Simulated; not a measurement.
# MgS, PBE: a self-consistent calculation at fixed positions

Program: an electronic-structure code (development build), plane waves with its own PAW datasets. The cell is a known structure type with other elements put in, then strained and with its atoms displaced. It was generated, and needn't be a real material.

## Input

Lengths are in Å, energies in eV and positions fractional. Keys for the starting density, mixing and convergence are left out.

```yaml
crystal:
  lattice:
    - [0.000754, 2.824788, 2.824339]
    - [2.824068, 0.000505, 2.824588]
    - [2.824558, 2.825527, 1.5e-05]
  atoms:
    - { symbol: Mg, position: [0.015162, 0.966584, 0.03117], spin: 0.5 }
    - { symbol: S, position: [0.552873, 0.50239, 0.540734], spin: 0.5 }
kpoints:
  mp_grid: { grid: [6, 6, 6], shift: [0.0, 0.0, 0.0] }
magnetization:
  spin_polarized: true
scf:
  occupations: { method: fermi_dirac, width: 0.0724 }
hamiltonian:
  pseudopotentials: { kind: paw }
  xc: pbe
basis:
  ecutwfc: 420
total_charge: -1.0
```

## Result

- Free energy: -2821.0797 eV per cell, -1410.5398 eV per atom (its zero depends on the PAW datasets)
- Energy extrapolated to zero smearing: -2821.0633 eV per cell
- Valence electrons: 17
- k-points at the start of the run: 112
- Spin: collinear, with every site's spin moment under 0.01 μB

Electrons near each atom are the smooth valence density's integral over a sphere (radii in Å: Mg 1.40, S 1.32). The spheres may overlap, only waves up to 11 Å⁻¹ are summed, and the values aren't ionic charges.

| Atom | Electrons |
|---|---|
| Mg 1 | 9.05 |
| S 2 | 5.47 |

Long-wave Fourier components of the smooth valence density, as its integral over the cell times exp(-iG·r), in electrons:

| h k l | d, Å | Re | Im |
|---|---|---|---|
| 1 1 1 | 3.262 | 4.80 | 1.13 |
| 0 0 1 | 3.262 | 4.24 | -0.65 |
| 0 1 0 | 3.261 | 4.12 | 1.57 |
| 1 0 0 | 3.261 | 4.41 | 0.30 |
| 1 0 1 | 2.825 | 8.58 | -3.33 |
| 1 1 0 | 2.825 | 9.09 | -0.06 |
| 0 1 1 | 2.824 | 9.20 | -0.57 |
| 1 1 2 | 1.998 | 6.03 | -2.16 |
| 0 1 -1 | 1.997 | 6.02 | 2.45 |
| 2 1 1 | 1.997 | 6.10 | -1.63 |
| 1 2 1 | 1.997 | 6.32 | 0.28 |
| 1 0 -1 | 1.997 | 6.48 | 0.52 |
| 1 -1 0 | 1.997 | 6.21 | -1.97 |
| 1 0 2 | 1.704 | 4.37 | -2.23 |

This state isn't known to be the ground state.
